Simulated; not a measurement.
# Ca4Al8, r2SCAN: a self-consistent calculation at fixed positions

Program: an electronic-structure code (development build), plane waves with its own PAW datasets. The cell is strained, with displaced atoms. It was generated, and needn't be a real material.

## Input

Lengths are in Å, energies in eV and positions fractional. Keys for the starting density, mixing and convergence are left out.

```yaml
crystal:
  lattice:
    - [-3.868714, 7.850809, 3.898803]
    - [3.94246, -0.030994, 4.034537]
    - [3.890057, 3.925371, 0.02141]
  atoms:
    - { symbol: Ca, position: [0.053231, 0.123807, 0.189436] }
    - { symbol: Ca, position: [0.542312, 0.705112, 0.151656] }
    - { symbol: Ca, position: [0.4523, 0.296936, 0.88833] }
    - { symbol: Ca, position: [0.925536, 0.835124, 0.841295] }
    - { symbol: Al, position: [0.237731, 0.741239, 0.493626] }
    - { symbol: Al, position: [0.736666, 0.246431, 0.524994] }
    - { symbol: Al, position: [0.999742, 0.444048, 0.506885] }
    - { symbol: Al, position: [0.511173, 0.946076, 0.489383] }
    - { symbol: Al, position: [0.250957, 0.738741, 0.011627] }
    - { symbol: Al, position: [0.724715, 0.244043, 0.030726] }
    - { symbol: Al, position: [0.240746, 0.280855, 0.526512] }
    - { symbol: Al, position: [0.724537, 0.74021, 0.525049] }
kpoints:
  mp_grid: { grid: [2, 4, 4], shift: [0.5, 0.5, 0.0] }
magnetization:
  spin_polarized: false
scf:
  occupations: { method: fermi_dirac }
  lower_state_search: "off"
hamiltonian:
  pseudopotentials: { kind: paw }
  xc: r2scan
basis:
  ecutwfc: 500
```

## Result

- Free energy: -11611.9384 eV per cell, -967.6615 eV per atom (its zero depends on the PAW datasets)
- Energy extrapolated to zero smearing: -11611.8391 eV per cell
- Valence electrons: 64
- k-points at the start of the run: 16
- Spin: not polarised

Electrons near each atom are the smooth valence density's integral over a sphere (radii in Å: Ca 1.40, Al 1.40). The spheres may overlap, only waves up to 11 Å⁻¹ are summed, and the values aren't ionic charges.

| Atom | Electrons |
|---|---|
| Ca 1 | 8.54 |
| Ca 2 | 8.62 |
| Ca 3 | 8.58 |
| Ca 4 | 8.53 |
| Al 5 | 2.17 |
| Al 6 | 2.14 |
| Al 7 | 2.15 |
| Al 8 | 2.29 |
| Al 9 | 2.08 |
| Al 10 | 2.17 |
| Al 11 | 2.15 |
| Al 12 | 2.21 |

Long-wave Fourier components of the smooth valence density, as the integral over the cell of the density times exp(-iG·r), in electrons:

| h k l | d, Å | Re | Im |
|---|---|---|---|
| 1 0 0 | 9.007 | -1.48 | 0.96 |
| 0 1 0 | 4.842 | 4.48 | 1.26 |
| 1 0 1 | 4.746 | -5.82 | 0.76 |
| 0 1 1 | 4.733 | 2.04 | -1.52 |
| 1 -1 0 | 4.607 | 15.0 | 0.95 |
| 1 1 1 | 4.559 | -15.8 | 0.63 |
| 0 0 1 | 4.526 | 10.6 | -1.71 |
| 2 0 0 | 4.503 | 16.8 | -0.07 |
| 1 1 0 | 3.989 | 3.74 | 0.40 |
| 2 0 1 | 3.933 | -1.95 | 0.10 |
| 1 -1 -1 | 3.897 | -3.84 | -2.46 |
| 2 1 1 | 3.622 | -1.44 | -3.17 |
| 2 -1 0 | 3.622 | 3.53 | -0.42 |
| 1 0 -1 | 3.583 | -1.13 | -0.17 |

This state isn't known to be the ground state.
